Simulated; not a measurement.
# Sn2La2O2, a composed functional: a self-consistent calculation at fixed positions

Program: an electronic-structure code (development build), plane waves with its own PAW datasets. The cell is a known structure type with other elements put in, at an estimated volume. It was generated, and needn't be a real material.

## Input

Lengths are in Å, energies in eV and positions fractional. Keys for the starting density, mixing and convergence are left out.

```yaml
crystal:
  lattice:
    - [1.772578, 3.070191, 0.0]
    - [-1.772578, 3.070191, 0.0]
    - [0.0, 0.0, 11.593554]
  atoms:
    - { symbol: Sn, position: [0.0, 0.0, 4.0e-05] }
    - { symbol: Sn, position: [0.0, 0.0, 0.50004] }
    - { symbol: La, position: [0.3333, 0.3334, 0.2466] }
    - { symbol: La, position: [0.6666, 0.6667, 0.7466] }
    - { symbol: O, position: [0.6667, 0.6666, 0.098] }
    - { symbol: O, position: [0.3334, 0.3333, 0.598] }
kpoints:
  mp_grid: { grid: [6, 6, 2], shift: [0.0, 0.0, 0.0] }
magnetization:
  spin_polarized: false
scf:
  occupations: { method: fermi_dirac }
  lower_state_search: "off"
hamiltonian:
  pseudopotentials: { kind: paw }
  xc: { exchange: rpw86, correlation: pbe }
basis:
  ecutwfc: 420
```

## Result

- Free energy: -25907.9443 eV per cell, -4317.9907 eV per atom (its zero depends on the PAW datasets)
- Energy extrapolated to zero smearing: -25907.8564 eV per cell
- Valence electrons: 62
- k-points at the start of the run: 26
- Spin: not polarised

Electrons near each atom are the smooth valence density's integral over a sphere (radii in Å: Sn 1.40, La 1.40, O 0.95). The spheres may overlap, only waves up to 11 Å⁻¹ are summed, and the values aren't ionic charges.

| Atom | Electrons |
|---|---|
| Sn 1 | 12.19 |
| Sn 2 | 12.19 |
| La 3 | 8.32 |
| La 4 | 8.32 |
| O 5 | 5.62 |
| O 6 | 5.62 |

Long-wave Fourier components of the smooth valence density, as its integral over the cell times exp(-iG·r), in electrons:

| h k l | d, Å | Re | Im |
|---|---|---|---|
| 0 0 2 | 5.797 | 11.0 | -11.1 |
| 0 1 0 | 3.070 | 8.02 | 0.00 |
| 1 0 0 | 3.070 | 8.02 | 0.00 |
| 1 1 0 | 3.070 | 8.03 | 0.00 |
| 0 1 1 | 2.968 | -2.25 | 6.06 |
| 0 1 -1 | 2.968 | 2.25 | 6.05 |
| 1 0 1 | 2.968 | -2.25 | 6.05 |
| 1 0 -1 | 2.968 | 2.25 | 6.06 |
| 1 1 1 | 2.968 | 2.25 | -6.06 |
| 1 1 -1 | 2.968 | -2.25 | -6.06 |
| 0 0 4 | 2.898 | 16.4 | -4.63 |
| 0 1 2 | 2.713 | 16.7 | 4.08 |
| 0 1 -2 | 2.713 | 16.7 | -4.09 |
| 1 0 2 | 2.713 | 16.7 | 4.09 |

This state isn't known to be the ground state.
